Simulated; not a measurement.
# SiBi, r2SCAN: a self-consistent calculation at fixed positions

Program: an electronic-structure code (development build), plane waves with its own PAW datasets. The cell is a known structure type with other elements put in, at an estimated volume. It was generated, and needn't be a real material.

## Input

Lengths are in Å, energies in eV and positions fractional. Keys for the starting density, mixing and convergence are left out.

```yaml
crystal:
  lattice:
    - [0.0, 3.208804, 3.208804]
    - [3.208804, 0.0, 3.208804]
    - [3.208804, 3.208804, 0.0]
  atoms:
    - { symbol: Si, position: [0.75, 0.75, 0.75] }
    - { symbol: Bi, position: [0.0, 0.0, 0.0] }
kpoints:
  mp_grid: { grid: [5, 5, 5], shift: [0.0, 0.0, 0.0] }
magnetization:
  spin_polarized: false
scf:
  occupations: { method: cold, width: 0.0265 }
  lower_state_search: "off"
hamiltonian:
  pseudopotentials: { kind: paw }
  xc: r2scan
basis:
  ecutwfc: 500
```

## Result

- Free energy: -13048.8092 eV per cell, -6524.4046 eV per atom (its zero depends on the PAW datasets)
- Energy extrapolated to zero smearing: -13048.8095 eV per cell
- Valence electrons: 19
- k-points at the start of the run: 10
- Spin: not polarised

Electrons near each atom are the smooth valence density's integral over a sphere (radii in Å: Si 1.40, Bi 1.40). The spheres may overlap, only waves up to 11 Å⁻¹ are summed, and the values aren't ionic charges.

| Atom | Electrons |
|---|---|
| Si 1 | 3.06 |
| Bi 2 | 12.87 |

Long-wave Fourier components of the smooth valence density, as its integral over the cell times exp(-iG·r), in electrons:

| h k l | d, Å | Re | Im |
|---|---|---|---|
| 0 1 0 | 3.705 | 9.59 | 1.70 |
| 1 0 0 | 3.705 | 9.59 | 1.70 |
| 1 1 1 | 3.705 | 9.59 | -1.70 |
| 0 0 1 | 3.705 | 9.59 | 1.70 |
| 0 1 1 | 3.209 | 7.23 | 0.00 |
| 1 0 1 | 3.209 | 7.23 | 0.00 |
| 1 1 0 | 3.209 | 7.23 | 0.00 |
| 1 1 2 | 2.269 | 5.70 | 0.00 |
| 1 2 1 | 2.269 | 5.70 | 0.00 |
| 1 -1 0 | 2.269 | 5.70 | 0.00 |
| 2 1 1 | 2.269 | 5.70 | 0.00 |
| 0 1 -1 | 2.269 | 5.70 | 0.00 |
| 1 0 -1 | 2.269 | 5.70 | 0.00 |
| 2 2 1 | 1.935 | 4.05 | -0.07 |

This state isn't known to be the ground state.
